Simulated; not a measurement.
# Cd, LDA: a self-consistent calculation at fixed positions

Program: an electronic-structure code (development build), plane waves with its own PAW datasets. The cell is a known structure type with other elements put in, then strained and with its atoms displaced. It was generated, and needn't be a real material.

## Input

Lengths are in Å, energies in eV and positions fractional. Keys for the starting density, mixing and convergence are left out.

```yaml
crystal:
  lattice:
    - [0.007869, 2.273008, 2.253985]
    - [2.252417, 0.000353, 2.261501]
    - [2.25088, 2.278987, 0.001891]
  atoms:
    - { symbol: Cd, position: [0.031949, 0.835495, 0.006758] }
kpoints:
  mp_grid: { grid: [7, 7, 7], shift: [0.0, 0.5, 0.5] }
magnetization:
  spin_polarized: false
scf:
  occupations: { method: fermi_dirac }
  lower_state_search: "off"
hamiltonian:
  pseudopotentials: { kind: paw }
  xc: lda
basis:
  ecutwfc: 420
```

## Result

- Free energy: -8117.7943 eV per cell, -8117.7943 eV per atom (its zero depends on the PAW datasets)
- Energy extrapolated to zero smearing: -8117.7895 eV per cell
- Valence electrons: 20
- k-points at the start of the run: 172
- Spin: not polarised

Electrons near each atom are the smooth valence density's integral over a sphere (radii in Å: Cd 1.40). The spheres may overlap, only waves up to 11 Å⁻¹ are summed, and the values aren't ionic charges.

| Atom | Electrons |
|---|---|
| Cd 1 | 18.69 |

Long-wave Fourier components of the smooth valence density, as its integral over the cell times exp(-iG·r), in electrons:

| h k l | d, Å | Re | Im |
|---|---|---|---|
| 1 1 1 | 2.614 | 8.51 | 8.60 |
| 0 1 0 | 2.613 | 6.19 | 10.4 |
| 0 0 1 | 2.611 | 12.1 | -0.51 |
| 1 0 0 | 2.601 | 11.8 | -2.40 |
| 1 0 1 | 2.276 | 10.3 | -2.57 |
| 1 1 0 | 2.257 | 7.11 | 7.81 |
| 0 1 1 | 2.248 | 5.76 | 8.80 |
| 0 1 -1 | 1.605 | 3.16 | 5.86 |
| 1 1 2 | 1.601 | 4.86 | 4.51 |
| 2 1 1 | 1.601 | 5.51 | 3.69 |
| 1 -1 0 | 1.597 | 2.18 | -6.23 |
| 1 2 1 | 1.596 | -1.65 | 6.38 |
| 1 0 -1 | 1.589 | 6.46 | -1.03 |
| 1 0 2 | 1.371 | 4.62 | -1.36 |

This state isn't known to be the ground state.
